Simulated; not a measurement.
# Au2SrSi2TlF, r2SCAN: a self-consistent calculation at fixed positions

Program: an electronic-structure code (development build), plane waves with its own PAW datasets. The cell is a stack of two films. It was generated, and needn't be a real material.

## Input

Lengths are in Å, energies in eV and positions fractional. Keys for the starting density, mixing and convergence are left out.

```yaml
crystal:
  lattice:
    - [4.079095, 0.018765, -0.001058]
    - [2.067094, 5.924744, 0.100765]
    - [-0.001687, 0.110059, 6.527442]
  atoms:
    - { symbol: Au, position: [0.726055, 0.354277, 0.143626] }
    - { symbol: Au, position: [0.14056, 0.519652, 0.456537] }
    - { symbol: Sr, position: [0.43749, 0.911005, 0.29958] }
    - { symbol: Si, position: [0.734864, 0.326007, 0.523406] }
    - { symbol: Si, position: [0.099965, 0.546559, 0.075236] }
    - { symbol: Tl, position: [0.225984, 0.158173, 0.737999] }
    - { symbol: F, position: [0.844784, 0.908422, 0.881509] }
kpoints:
  mp_grid: { grid: [5, 3, 3], shift: [0.5, 0.5, 0.0] }
magnetization:
  spin_polarized: false
scf:
  occupations: { method: gaussian, width: 0.1645 }
  lower_state_search: "off"
hamiltonian:
  pseudopotentials: { kind: paw }
  xc: r2scan
basis:
  ecutwfc: 500
```

## Result

- Free energy: -43427.3345 eV per cell, -6203.9049 eV per atom (its zero depends on the PAW datasets)
- Energy extrapolated to zero smearing: -43427.3175 eV per cell
- Valence electrons: 76
- k-points at the start of the run: 23
- Spin: not polarised

Electrons near each atom are the smooth valence density's integral over a sphere (radii in Å: Au 1.40, Sr 1.40, Si 1.40, Tl 1.40, F 0.96). The spheres may overlap, only waves up to 11 Å⁻¹ are summed, and the values aren't ionic charges.

| Atom | Electrons |
|---|---|
| Au 1 | 18.10 |
| Au 2 | 18.17 |
| Sr 3 | 8.00 |
| Si 4 | 3.75 |
| Si 5 | 3.41 |
| Tl 6 | 11.40 |
| F 7 | 6.63 |

Long-wave Fourier components of the smooth valence density, as its integral over the cell times exp(-iG·r), in electrons:

| h k l | d, Å | Re | Im |
|---|---|---|---|
| 0 0 1 | 6.525 | -4.52 | -10.8 |
| 0 1 0 | 5.913 | -12.7 | -14.2 |
| 0 1 1 | 4.457 | 10.2 | 10.9 |
| 0 1 -1 | 4.309 | 9.15 | -19.9 |
| 1 1 0 | 3.867 | -4.27 | 1.39 |
| 1 0 0 | 3.845 | 7.40 | -1.81 |
| 1 1 1 | 3.342 | 8.72 | -16.0 |
| 1 0 -1 | 3.330 | -13.2 | 13.3 |
| 1 1 -1 | 3.312 | 17.0 | 2.26 |
| 1 0 1 | 3.296 | 4.80 | 26.4 |
| 0 0 2 | 3.262 | -1.40 | 0.44 |
| 0 2 0 | 2.956 | 9.87 | 11.3 |
| 0 1 2 | 2.898 | -29.8 | 14.2 |
| 1 2 0 | 2.848 | -15.2 | -13.8 |

This state isn't known to be the ground state.
